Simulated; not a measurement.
# La4Os8, PBE: a self-consistent calculation at fixed positions

Program: an electronic-structure code (development build), plane waves with its own PAW datasets. The cell matches entry 1537874 of the Crystallography Open Database, at 0.961 times its volume per atom.

## Input

Lengths are in Å, energies in eV and positions fractional. Keys for the starting density, mixing and convergence are left out.

```yaml
crystal:
  lattice:
    - [3.81646688, 3.81646688, 7.63293377]
    - [7.63293377, 3.81646688, 3.81646688]
    - [3.81646688, 7.63293377, 3.81646688]
  atoms:
    - { symbol: La, position: [0.0, 0.0, 0.0] }
    - { symbol: La, position: [0.5, 0.5, 0.5] }
    - { symbol: La, position: [0.125, 0.125, 0.125] }
    - { symbol: La, position: [0.625, 0.625, 0.625] }
    - { symbol: Os, position: [0.3125, 0.3125, 0.3125] }
    - { symbol: Os, position: [0.8125, 0.8125, 0.8125] }
    - { symbol: Os, position: [0.0625, 0.5625, 0.0625] }
    - { symbol: Os, position: [0.5625, 0.0625, 0.5625] }
    - { symbol: Os, position: [0.0625, 0.5625, 0.5625] }
    - { symbol: Os, position: [0.5625, 0.0625, 0.0625] }
    - { symbol: Os, position: [0.0625, 0.0625, 0.5625] }
    - { symbol: Os, position: [0.5625, 0.5625, 0.0625] }
kpoints:
  mp_grid: { grid: [4, 4, 4], shift: [0.5, 0.5, 0.5] }
magnetization:
  spin_polarized: true
scf:
  occupations: { method: cold, width: 0.0568 }
hamiltonian:
  pseudopotentials: { kind: paw }
  xc: pbe
basis:
  ecutwfc: 420
```

## Result

- Free energy: -116076.5581 eV per cell, -9673.0465 eV per atom (its zero depends on the PAW datasets)
- Energy extrapolated to zero smearing: -116076.5588 eV per cell
- Valence electrons: 172
- k-points at the start of the run: 10
- Spin: collinear, with every site's spin moment under 0.01 μB

Electrons near each atom are the smooth valence density's integral over a sphere (radii in Å: La 1.40, Os 1.40). The spheres may overlap, only waves up to 11 Å⁻¹ are summed, and the values aren't ionic charges.

| Atom | Electrons |
|---|---|
| La 1 | 8.46 |
| La 2 | 8.46 |
| La 3 | 8.46 |
| La 4 | 8.46 |
| Os 5 | 15.00 |
| Os 6 | 15.00 |
| Os 7 | 15.00 |
| Os 8 | 15.00 |
| Os 9 | 15.00 |
| Os 10 | 15.00 |
| Os 11 | 15.00 |
| Os 12 | 15.00 |

Long-wave Fourier components of the smooth valence density, as its integral over the cell times exp(-iG·r), in electrons:

| h k l | d, Å | Re | Im |
|---|---|---|---|
| 0 1 1 | 4.407 | -21.0 | 21.0 |
| 1 0 1 | 4.407 | -21.0 | 21.0 |
| 1 1 0 | 4.407 | -21.0 | 21.0 |
| 2 2 2 | 4.407 | -21.0 | -21.0 |
| 0 1 -1 | 2.699 | 12.8 | 0.00 |
| 1 0 -1 | 2.699 | 12.8 | 0.00 |
| 1 -1 0 | 2.699 | 12.8 | 0.00 |
| 2 3 3 | 2.699 | 12.8 | 0.00 |
| 3 3 2 | 2.699 | 12.8 | 0.00 |
| 3 2 3 | 2.699 | 12.8 | 0.00 |
| 0 2 0 | 2.301 | 22.8 | -22.8 |
| 2 0 0 | 2.301 | 22.8 | -22.8 |
| 0 0 2 | 2.301 | 22.8 | -22.8 |
| 2 3 1 | 2.301 | 22.8 | 22.8 |

This state isn't known to be the ground state.
